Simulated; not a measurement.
# SnLuRu2, a composed functional: a self-consistent calculation at fixed positions

Program: an electronic-structure code (development build), plane waves with its own PAW datasets. The cell is a known structure type with other elements put in, then strained and with its atoms displaced. It was generated, and needn't be a real material.

## Input

Lengths are in Å, energies in eV and positions fractional. Keys for the starting density, mixing and convergence are left out.

```yaml
crystal:
  lattice:
    - [-0.00736, 3.31404, 3.320856]
    - [3.321382, -0.010279, 3.323775]
    - [3.317041, 3.312618, -0.005938]
  atoms:
    - { symbol: Sn, position: [0.517108, 0.532509, 0.49352] }
    - { symbol: Lu, position: [0.977716, 0.037385, 0.012081] }
    - { symbol: Ru, position: [0.237862, 0.262506, 0.311126] }
    - { symbol: Ru, position: [0.72128, 0.806395, 0.799821] }
kpoints:
  mp_grid: { grid: [5, 5, 5], shift: [0.0, 0.0, 0.5] }
magnetization:
  spin_polarized: false
scf:
  occupations: { method: fermi_dirac, width: 0.1443 }
  lower_state_search: "off"
hamiltonian:
  pseudopotentials: { kind: paw }
  xc: { exchange: rpw86, correlation: pbe }
basis:
  ecutwfc: 420
```

## Result

- Free energy: -32720.1489 eV per cell, -8180.0372 eV per atom (its zero depends on the PAW datasets)
- Energy extrapolated to zero smearing: -32720.0371 eV per cell
- Valence electrons: 71
- k-points at the start of the run: 63
- Spin: not polarised

Electrons near each atom are the smooth valence density's integral over a sphere (radii in Å: Sn 1.40, Lu 1.40, Ru 1.40). The spheres may overlap, only waves up to 11 Å⁻¹ are summed, and the values aren't ionic charges.

| Atom | Electrons |
|---|---|
| Sn 1 | 12.40 |
| Lu 2 | 23.16 |
| Ru 3 | 15.11 |
| Ru 4 | 15.12 |

Long-wave Fourier components of the smooth valence density, as its integral over the cell times exp(-iG·r), in electrons:

| h k l | d, Å | Re | Im |
|---|---|---|---|
| 0 1 0 | 3.843 | 12.5 | -3.25 |
| 1 0 0 | 3.838 | 8.36 | 3.61 |
| 0 0 1 | 3.836 | 8.89 | -1.57 |
| 1 1 1 | 3.827 | 8.71 | -0.18 |
| 1 1 0 | 3.325 | 5.57 | -2.60 |
| 0 1 1 | 3.323 | 8.33 | 4.29 |
| 1 0 1 | 3.318 | 6.46 | 5.21 |
| 1 -1 0 | 2.352 | 33.5 | 10.8 |
| 0 1 -1 | 2.352 | 34.9 | -1.92 |
| 1 0 -1 | 2.352 | 33.6 | 8.95 |
| 1 2 1 | 2.349 | 30.5 | -17.4 |
| 2 1 1 | 2.346 | 34.4 | -7.25 |
| 1 1 2 | 2.344 | 30.5 | -15.4 |
| 1 2 0 | 2.006 | 4.88 | -0.71 |

This state isn't known to be the ground state.
